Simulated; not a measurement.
# I6Pb2, PBE: a self-consistent calculation at fixed positions

Program: an electronic-structure code (development build), plane waves with its own PAW datasets. The cell is a known structure type with other elements put in, at an estimated volume. It was generated, and needn't be a real material.

## Input

Lengths are in Å, energies in eV and positions fractional. Keys for the starting density, mixing and convergence are left out.

```yaml
crystal:
  lattice:
    - [7.517272, 0.0, 0.0]
    - [-3.758636, 6.510156, 0.0]
    - [-3.758636, 2.170052, 6.988701]
  atoms:
    - { symbol: I, position: [0.07123, 0.58246, 0.24936] }
    - { symbol: I, position: [0.41754, 0.23941, 0.24936] }
    - { symbol: I, position: [0.76059, 0.92877, 0.24936] }
    - { symbol: I, position: [0.92877, 0.41754, 0.75064] }
    - { symbol: I, position: [0.58246, 0.76059, 0.75064] }
    - { symbol: I, position: [0.23941, 0.07123, 0.75064] }
    - { symbol: Pb, position: [0.16627, 0.83373, 0.49881] }
    - { symbol: Pb, position: [0.83373, 0.16627, 0.50119] }
kpoints:
  mp_grid: { grid: [3, 3, 3], shift: [0.0, 0.0, 0.0] }
magnetization:
  spin_polarized: false
scf:
  occupations: { method: fermi_dirac }
  lower_state_search: "off"
hamiltonian:
  pseudopotentials: { kind: paw }
  xc: pbe
basis:
  ecutwfc: 420
```

## Result

- Free energy: -68892.7683 eV per cell, -8611.5960 eV per atom (its zero depends on the PAW datasets)
- Energy extrapolated to zero smearing: -68892.6615 eV per cell
- Valence electrons: 130
- k-points at the start of the run: 6
- Spin: not polarised

Electrons near each atom are the smooth valence density's integral over a sphere (radii in Å: I 1.40, Pb 1.40). The spheres may overlap, only waves up to 11 Å⁻¹ are summed, and the values aren't ionic charges.

| Atom | Electrons |
|---|---|
| I 1 | 15.05 |
| I 2 | 15.05 |
| I 3 | 15.05 |
| I 4 | 15.05 |
| I 5 | 15.05 |
| I 6 | 15.05 |
| Pb 7 | 11.92 |
| Pb 8 | 11.92 |

Long-wave Fourier components of the smooth valence density, as its integral over the cell times exp(-iG·r), in electrons:

| h k l | d, Å | Re | Im |
|---|---|---|---|
| 0 0 1 | 6.989 | -23.8 | 0.00 |
| 1 -1 -1 | 6.217 | 14.6 | 0.00 |
| 0 1 0 | 6.217 | 14.6 | 0.00 |
| 1 0 0 | 6.217 | 14.6 | 0.00 |
| 0 1 1 | 5.530 | -13.0 | 0.00 |
| 1 0 -1 | 5.530 | -13.0 | 0.00 |
| 1 -1 0 | 5.530 | -13.0 | 0.00 |
| 0 1 -1 | 4.083 | -7.86 | 0.00 |
| 1 0 1 | 4.083 | -7.86 | 0.00 |
| 1 -1 -2 | 4.083 | -7.86 | 0.00 |
| 1 1 0 | 3.759 | -17.6 | 0.00 |
| 1 -2 -1 | 3.759 | -17.6 | 0.00 |
| 2 -1 -1 | 3.759 | -17.6 | 0.00 |
| 0 1 2 | 3.525 | 6.07 | 0.00 |

This state isn't known to be the ground state.
